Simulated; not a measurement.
# F2CsCd2Se6, a composed functional: a self-consistent calculation at fixed positions

Program: an electronic-structure code (development build), plane waves with its own PAW datasets. The cell is a crystal's, with a point defect. It was generated, and needn't be a real material.

## Input

Lengths are in Å, energies in eV and positions fractional. Keys for the starting density, mixing and convergence are left out.

```yaml
crystal:
  lattice:
    - [3.958923, 0.003038, 0.060517]
    - [1.973817, -7.353428, -0.008341]
    - [-0.157778, -0.054173, -10.273472]
  atoms:
    - { symbol: F, position: [0.958194, 0.005649, 0.010482] }
    - { symbol: F, position: [0.992375, 0.988485, 0.503349] }
    - { symbol: Cs, position: [0.757075, 0.509274, 0.752555] }
    - { symbol: Cd, position: [0.452447, 0.097541, 0.744577] }
    - { symbol: Cd, position: [0.539788, 0.92479, 0.243344] }
    - { symbol: Se, position: [0.388306, 0.235639, 0.95773] }
    - { symbol: Se, position: [0.608537, 0.753329, 0.4663] }
    - { symbol: Se, position: [0.615349, 0.743653, 0.053091] }
    - { symbol: Se, position: [0.382898, 0.236602, 0.555122] }
    - { symbol: Se, position: [0.046369, 0.908795, 0.745865] }
    - { symbol: Se, position: [0.899752, 0.139352, 0.24869] }
kpoints:
  mp_grid: { grid: [5, 3, 2], shift: [0.5, 0.5, 0.0] }
magnetization:
  spin_polarized: false
scf:
  occupations: { method: cold, width: 0.0566 }
  lower_state_search: "off"
hamiltonian:
  pseudopotentials: { kind: paw }
  xc: { exchange: b88, correlation: pbe }
basis:
  ecutwfc: 420
```

## Result

- Free energy: -56733.3298 eV per cell, -5157.5754 eV per atom (its zero depends on the PAW datasets)
- Energy extrapolated to zero smearing: -56733.3308 eV per cell
- Valence electrons: 159
- k-points at the start of the run: 16
- Spin: not polarised

Electrons near each atom are the smooth valence density's integral over a sphere (radii in Å: F 0.96, Cs 1.40, Cd 1.40, Se 1.40). The spheres may overlap, only waves up to 11 Å⁻¹ are summed, and the values aren't ionic charges.

| Atom | Electrons |
|---|---|
| F 1 | 6.52 |
| F 2 | 6.52 |
| Cs 3 | 6.72 |
| Cd 4 | 19.39 |
| Cd 5 | 18.99 |
| Se 6 | 14.77 |
| Se 7 | 14.64 |
| Se 8 | 14.75 |
| Se 9 | 15.02 |
| Se 10 | 14.97 |
| Se 11 | 14.78 |

Long-wave Fourier components of the smooth valence density, as its integral over the cell times exp(-iG·r), in electrons:

| h k l | d, Å | Re | Im |
|---|---|---|---|
| 0 0 1 | 10.269 | -0.14 | 8.66 |
| 0 1 0 | 7.355 | 62.0 | -4.83 |
| 0 1 1 | 6.009 | 14.6 | -5.46 |
| 0 1 -1 | 5.950 | -16.3 | 3.26 |
| 0 0 2 | 5.135 | -8.82 | -9.18 |
| 0 1 2 | 4.231 | -26.3 | 2.04 |
| 0 1 -2 | 4.190 | -28.5 | 9.30 |
| 1 0 0 | 3.823 | -33.2 | 8.88 |
| 1 1 0 | 3.820 | -28.1 | -2.39 |
| 0 2 0 | 3.677 | -15.5 | -7.46 |
| 1 0 -1 | 3.621 | -24.0 | 0.60 |
| 1 1 -1 | 3.612 | 20.0 | 2.21 |
| 1 1 1 | 3.550 | -19.9 | -0.80 |
| 1 0 1 | 3.545 | 23.1 | 3.32 |

This state isn't known to be the ground state.
